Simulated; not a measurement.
# Sb8Mn8Eu4, PBE: a self-consistent calculation at fixed positions

Program: an electronic-structure code (development build), plane waves with its own PAW datasets. The cell is a slab in vacuum. It was generated, and needn't be a real material.

## Input

Lengths are in Å, energies in eV and positions fractional. Keys for the starting density, mixing and convergence are left out.

```yaml
crystal:
  lattice:
    - [4.636891, 0.0, 0.0]
    - [0.040086, -7.735819, 0.0]
    - [0.0, 0.0, 25.475241]
  atoms:
    - { symbol: Sb, position: [0.76496, 0.739033, 0.027343] }
    - { symbol: Sb, position: [0.245155, 0.747873, 0.184176] }
    - { symbol: Sb, position: [0.745946, 0.745318, 0.335876] }
    - { symbol: Sb, position: [0.22445, 0.762028, 0.496582] }
    - { symbol: Sb, position: [0.768061, 0.273078, 0.128413] }
    - { symbol: Sb, position: [0.249477, 0.264434, 0.289203] }
    - { symbol: Sb, position: [0.754528, 0.2579, 0.447222] }
    - { symbol: Sb, position: [0.261353, 0.249733, 0.5969] }
    - { symbol: Mn, position: [0.797896, 0.37841, 0.02843] }
    - { symbol: Mn, position: [0.260603, 0.382852, 0.190625] }
    - { symbol: Mn, position: [0.716155, 0.390464, 0.343186] }
    - { symbol: Mn, position: [0.258951, 0.355392, 0.494523] }
    - { symbol: Mn, position: [0.769894, 0.608895, 0.131474] }
    - { symbol: Mn, position: [0.23778, 0.615038, 0.287669] }
    - { symbol: Mn, position: [0.773105, 0.61841, 0.445218] }
    - { symbol: Mn, position: [0.231241, 0.628912, 0.604981] }
    - { symbol: Eu, position: [0.276439, 0.015183, 0.081989] }
    - { symbol: Eu, position: [0.729105, 0.985912, 0.239764] }
    - { symbol: Eu, position: [0.265478, 0.002908, 0.390336] }
    - { symbol: Eu, position: [0.741647, 0.00584, 0.552232] }
kpoints:
  mp_grid: { grid: [4, 3, 1], shift: [0.0, 0.0, 0.0] }
magnetization:
  spin_polarized: false
scf:
  occupations: { method: fermi_dirac }
  lower_state_search: "off"
hamiltonian:
  pseudopotentials: { kind: paw }
  xc: pbe
basis:
  ecutwfc: 420
```

## Result

- Free energy: -118089.9665 eV per cell, -5904.4983 eV per atom (its zero depends on the PAW datasets)
- Energy extrapolated to zero smearing: -118087.2263 eV per cell
- Valence electrons: 308
- k-points at the start of the run: 7
- Spin: not polarised

Electrons near each atom are the smooth valence density's integral over a sphere (radii in Å: Sb 1.40, Mn 1.40, Eu 1.40). The spheres may overlap, only waves up to 11 Å⁻¹ are summed, and the values aren't ionic charges.

| Atom | Electrons |
|---|---|
| Sb 1 | 13.01 |
| Sb 2 | 13.13 |
| Sb 3 | 13.16 |
| Sb 4 | 13.09 |
| Sb 5 | 13.17 |
| Sb 6 | 13.17 |
| Sb 7 | 13.17 |
| Sb 8 | 13.07 |
| Mn 9 | 13.92 |
| Mn 10 | 14.03 |
| Mn 11 | 14.03 |
| Mn 12 | 14.05 |
| Mn 13 | 14.07 |
| Mn 14 | 14.08 |
| Mn 15 | 13.99 |
| Mn 16 | 13.79 |
| Eu 17 | 14.63 |
| Eu 18 | 14.67 |
| Eu 19 | 14.65 |
| Eu 20 | 14.67 |

Long-wave Fourier components of the smooth valence density, as its integral over the cell times exp(-iG·r), in electrons:

| h k l | d, Å | Re | Im |
|---|---|---|---|
| 0 0 1 | 25.475 | -56.9 | -132 |
| 0 0 2 | 12.738 | 35.4 | -37.8 |
| 0 0 3 | 8.492 | -14.4 | -4.31 |
| 0 1 0 | 7.736 | -25.4 | -2.10 |
| 0 1 1 | 7.402 | 1.33 | 18.9 |
| 0 1 -1 | 7.402 | -3.04 | -7.01 |
| 0 1 2 | 6.612 | -0.80 | -2.53 |
| 0 1 -2 | 6.612 | 5.19 | -4.33 |
| 0 0 4 | 6.369 | 0.26 | -33.8 |
| 0 1 3 | 5.719 | -4.90 | 6.63 |
| 0 1 -3 | 5.719 | -0.58 | 1.67 |
| 0 0 5 | 5.095 | 2.40 | -6.45 |
| 0 1 4 | 4.917 | -1.84 | -5.33 |
| 0 1 -4 | 4.917 | 3.07 | 16.9 |

This state isn't known to be the ground state.
